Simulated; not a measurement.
# P2Ir4, PBEsol: a self-consistent calculation at fixed positions

Program: an electronic-structure code (development build), plane waves with its own PAW datasets. The cell matches entry 1539075 of the Crystallography Open Database, at 0.989 times its volume per atom.

## Input

Lengths are in Å, energies in eV and positions fractional. Keys for the starting density, mixing and convergence are left out.

```yaml
crystal:
  lattice:
    - [2.76165328, 2.76165328, 5.52330657]
    - [5.52330657, 2.76165328, 2.76165328]
    - [2.76165328, 5.52330657, 2.76165328]
  atoms:
    - { symbol: P, position: [0.0, 0.0, 0.0] }
    - { symbol: P, position: [0.5, 0.5, 0.5] }
    - { symbol: Ir, position: [0.125, 0.125, 0.125], spin: 1, spin_axis: [0.53947, -0.00993, -0.84195] }
    - { symbol: Ir, position: [0.625, 0.625, 0.625], spin: 1, spin_axis: [0.26965, -0.81431, 0.514] }
    - { symbol: Ir, position: [0.375, 0.375, 0.375], spin: 1, spin_axis: [0.89922, 0.22903, 0.37276] }
    - { symbol: Ir, position: [0.875, 0.875, 0.875], spin: 1, spin_axis: [0.62974, -0.72272, -0.28479] }
kpoints:
  mp_grid: { grid: [5, 5, 5], shift: [0.5, 0.5, 0.5] }
magnetization:
  noncollinear: true
  spin_orbit: false
scf:
  occupations: { method: fermi_dirac, width: 0.0116 }
hamiltonian:
  pseudopotentials: { kind: paw }
  xc: pbesol
basis:
  ecutwfc: 420
```

## Result

- Free energy: -48678.8367 eV per cell, -8113.1395 eV per atom (its zero depends on the PAW datasets)
- Energy extrapolated to zero smearing: -48678.8363 eV per cell
- Valence electrons: 78
- k-points at the start of the run: 35
- Spin: spinor wavefunctions, with every site's spin moment under 0.01 μB

Electrons near each atom are the smooth valence density's integral over a sphere (radii in Å: P 1.39, Ir 1.40). The spheres may overlap, only waves up to 11 Å⁻¹ are summed, and the values aren't ionic charges.

| Atom | Electrons |
|---|---|
| P 1 | 5.81 |
| P 2 | 5.81 |
| Ir 3 | 16.39 |
| Ir 4 | 16.39 |
| Ir 5 | 16.39 |
| Ir 6 | 16.39 |

Long-wave Fourier components of the smooth valence density, as its integral over the cell times exp(-iG·r), in electrons:

| h k l | d, Å | Re | Im |
|---|---|---|---|
| 1 1 0 | 3.189 | 3.87 | 0.00 |
| 0 1 1 | 3.189 | 3.87 | 0.00 |
| 1 0 1 | 3.189 | 3.87 | 0.00 |
| 2 2 2 | 3.189 | 3.87 | 0.00 |
| 1 2 1 | 2.762 | -33.6 | 0.00 |
| 2 1 1 | 2.762 | -33.6 | 0.00 |
| 1 1 2 | 2.762 | -33.6 | 0.00 |
| 1 -1 0 | 1.953 | 22.2 | 0.00 |
| 0 1 -1 | 1.953 | 22.2 | 0.00 |
| 1 0 -1 | 1.953 | 22.2 | 0.00 |
| 3 3 2 | 1.953 | 22.2 | 0.00 |
| 2 3 3 | 1.953 | 22.2 | 0.00 |
| 3 2 3 | 1.953 | 22.2 | 0.00 |
| 0 2 0 | 1.665 | -0.38 | 0.00 |

This state isn't known to be the ground state.
